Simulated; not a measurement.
# Ba2Y2Ag2Te6, a composed functional +U: a self-consistent calculation at fixed positions

Program: an electronic-structure code (development build), plane waves with its own PAW datasets. The cell is strained, with displaced atoms. It was generated, and needn't be a real material.

## Input

Lengths are in Å, energies in eV and positions fractional. Keys for the starting density, mixing and convergence are left out.

```yaml
crystal:
  lattice:
    - [4.488325, -0.040629, -0.112026]
    - [2.311567, -7.478885, -0.141098]
    - [0.283637, -0.12985, -11.2239]
  atoms:
    - { symbol: Ba, position: [0.745176, 0.502743, 0.761587] }
    - { symbol: Ba, position: [0.266997, 0.517557, 0.23396] }
    - { symbol: "Y", position: [0.008875, 0.947503, 0.00477] }
    - { symbol: "Y", position: [0.996299, 0.995568, 0.502711] }
    - { symbol: Ag, position: [0.460883, 0.050464, 0.732371] }
    - { symbol: Ag, position: [0.574245, 0.89686, 0.237003] }
    - { symbol: Te, position: [0.300758, 0.298531, 0.954614] }
    - { symbol: Te, position: [0.597508, 0.739505, 0.449262] }
    - { symbol: Te, position: [0.619344, 0.714898, 0.023144] }
    - { symbol: Te, position: [0.414824, 0.225301, 0.564626] }
    - { symbol: Te, position: [0.043548, 0.80327, 0.785594] }
    - { symbol: Te, position: [0.946481, 0.15633, 0.241605] }
kpoints:
  mp_grid: { grid: [4, 3, 2], shift: [0.0, 0.0, 0.5] }
magnetization:
  spin_polarized: false
scf:
  occupations: { method: fermi_dirac }
  lower_state_search: "off"
hamiltonian:
  pseudopotentials: { kind: paw }
  xc: { exchange: rpw86, correlation: pbe }
  hubbard:
    projectors: all-electron-ortho-atomic
    sites: [{ species: Te, l: p, u_eff: 4.32 }]
basis:
  ecutwfc: 420
```

## Result

- Free energy: -77247.0484 eV per cell, -6437.2540 eV per atom (its zero depends on the PAW datasets)
- Energy extrapolated to zero smearing: -77247.0483 eV per cell
- Valence electrons: 176
- k-points at the start of the run: 12
- Spin: not polarised

Electrons near each atom are the smooth valence density's integral over a sphere (radii in Å: Ba 1.40, Y 1.40, Ag 1.40, Te 1.40). The spheres may overlap, only waves up to 11 Å⁻¹ are summed, and the values aren't ionic charges.

| Atom | Electrons |
|---|---|
| Ba 1 | 7.37 |
| Ba 2 | 7.31 |
| Y 3 | 8.84 |
| Y 4 | 8.76 |
| Ag 5 | 18.28 |
| Ag 6 | 18.07 |
| Te 7 | 14.26 |
| Te 8 | 14.36 |
| Te 9 | 14.43 |
| Te 10 | 14.58 |
| Te 11 | 14.45 |
| Te 12 | 14.30 |

Eigenvalues of the Hubbard occupation matrices (for one spin):

- Te 7 5p: 0.83 0.88 0.90
- Te 8 5p: 0.82 0.85 0.88
- Te 9 5p: 0.80 0.81 0.85
- Te 10 5p: 0.79 0.83 0.86
- Te 11 5p: 0.82 0.85 0.86
- Te 12 5p: 0.83 0.84 0.86

Long-wave Fourier components of the smooth valence density, as its integral over the cell times exp(-iG·r), in electrons:

| h k l | d, Å | Re | Im |
|---|---|---|---|
| 0 0 1 | 11.211 | 6.51 | 2.86 |
| 0 1 0 | 7.456 | 39.4 | 11.4 |
| 0 1 1 | 6.273 | -1.86 | 5.89 |
| 0 1 -1 | 6.146 | -16.5 | 6.97 |
| 0 0 2 | 5.606 | -10.5 | -1.36 |
| 0 1 2 | 4.529 | -28.6 | -7.68 |
| 0 1 -2 | 4.433 | -5.02 | 7.78 |
| 1 1 0 | 4.314 | -28.6 | -1.25 |
| 1 0 0 | 4.273 | -25.1 | 1.20 |
| 1 1 1 | 4.102 | -20.3 | -6.19 |
| 1 0 1 | 4.049 | 25.8 | -5.59 |
| 1 1 -1 | 3.955 | 20.1 | 7.71 |
| 1 0 -1 | 3.940 | -5.98 | -2.38 |
| 0 0 3 | 3.737 | -2.86 | 7.32 |

This state isn't known to be the ground state.
